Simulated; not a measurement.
# NOH3, BLYP: a self-consistent calculation at fixed positions

Program: an electronic-structure code (development build), plane waves with its own PAW datasets. The system is an isolated atom, molecule or cluster in a periodic box.

## Input

Lengths are in Å, energies in eV and positions fractional. Keys for the starting density, mixing and convergence are left out.

```yaml
crystal:
  lattice:
    - [11.153151, 0.0, 0.0]
    - [0.0, 11.279276, 0.0]
    - [0.0, 0.0, 10.999752]
  atoms:
    - { symbol: "N", position: [0.516621532, 0.482025344, 0.566560188] }
    - { symbol: O, position: [0.462066905, 0.577301757, 0.516907901] }
    - { symbol: H, position: [0.445459548, 0.422698243, 0.562427792] }
    - { symbol: H, position: [0.572521683, 0.467064012, 0.500922144] }
    - { symbol: H, position: [0.427478317, 0.559317512, 0.433439812] }
kpoints:
  mp_grid: { grid: [1, 1, 1], shift: [0.0, 0.0, 0.0] }
magnetization:
  spin_polarized: false
scf:
  occupations: { method: fermi_dirac, width: 0.0278 }
  lower_state_search: "off"
hamiltonian:
  pseudopotentials: { kind: paw }
  xc: blyp
basis:
  ecutwfc: 420
```

## Result

- Free energy: -1000.0638 eV per cell, -200.0128 eV per atom (its zero depends on the PAW datasets)
- Energy extrapolated to zero smearing: -1000.0638 eV per cell
- Valence electrons: 14
- k-points at the start of the run: 1
- Spin: not polarised

Electrons near each atom are the smooth valence density's integral over a sphere (radii in Å: N 1.02, O 0.95, H 0.66). The spheres may overlap, only waves up to 11 Å⁻¹ are summed, and the values aren't ionic charges.

| Atom | Electrons |
|---|---|
| N 1 | 5.64 |
| O 2 | 6.00 |
| H 3 | 0.94 |
| H 4 | 1.08 |
| H 5 | 0.95 |

Long-wave Fourier components of the smooth valence density, as its integral over the cell times exp(-iG·r), in electrons:

| h k l | d, Å | Re | Im |
|---|---|---|---|
| 0 1 0 | 11.279 | -12.6 | 2.06 |
| 1 0 0 | 11.153 | -13.2 | -1.13 |
| 0 0 1 | 11.000 | -12.9 | 2.80 |
| 1 1 0 | 7.931 | 12.7 | -1.03 |
| 1 -1 0 | 7.931 | 11.1 | 2.83 |
| 0 1 1 | 7.875 | 11.8 | -4.66 |
| 0 1 -1 | 7.875 | 11.5 | 0.56 |
| 1 0 1 | 7.832 | 12.1 | -1.57 |
| 1 0 -1 | 7.832 | 12.3 | 3.80 |
| 1 1 1 | 6.433 | -11.8 | 3.56 |
| 1 1 -1 | 6.433 | -11.7 | -1.49 |
| 1 -1 1 | 6.433 | -9.93 | -0.33 |
| 1 -1 -1 | 6.433 | -10.5 | -5.30 |
| 0 2 0 | 5.640 | 9.20 | -3.22 |

This state isn't known to be the ground state.
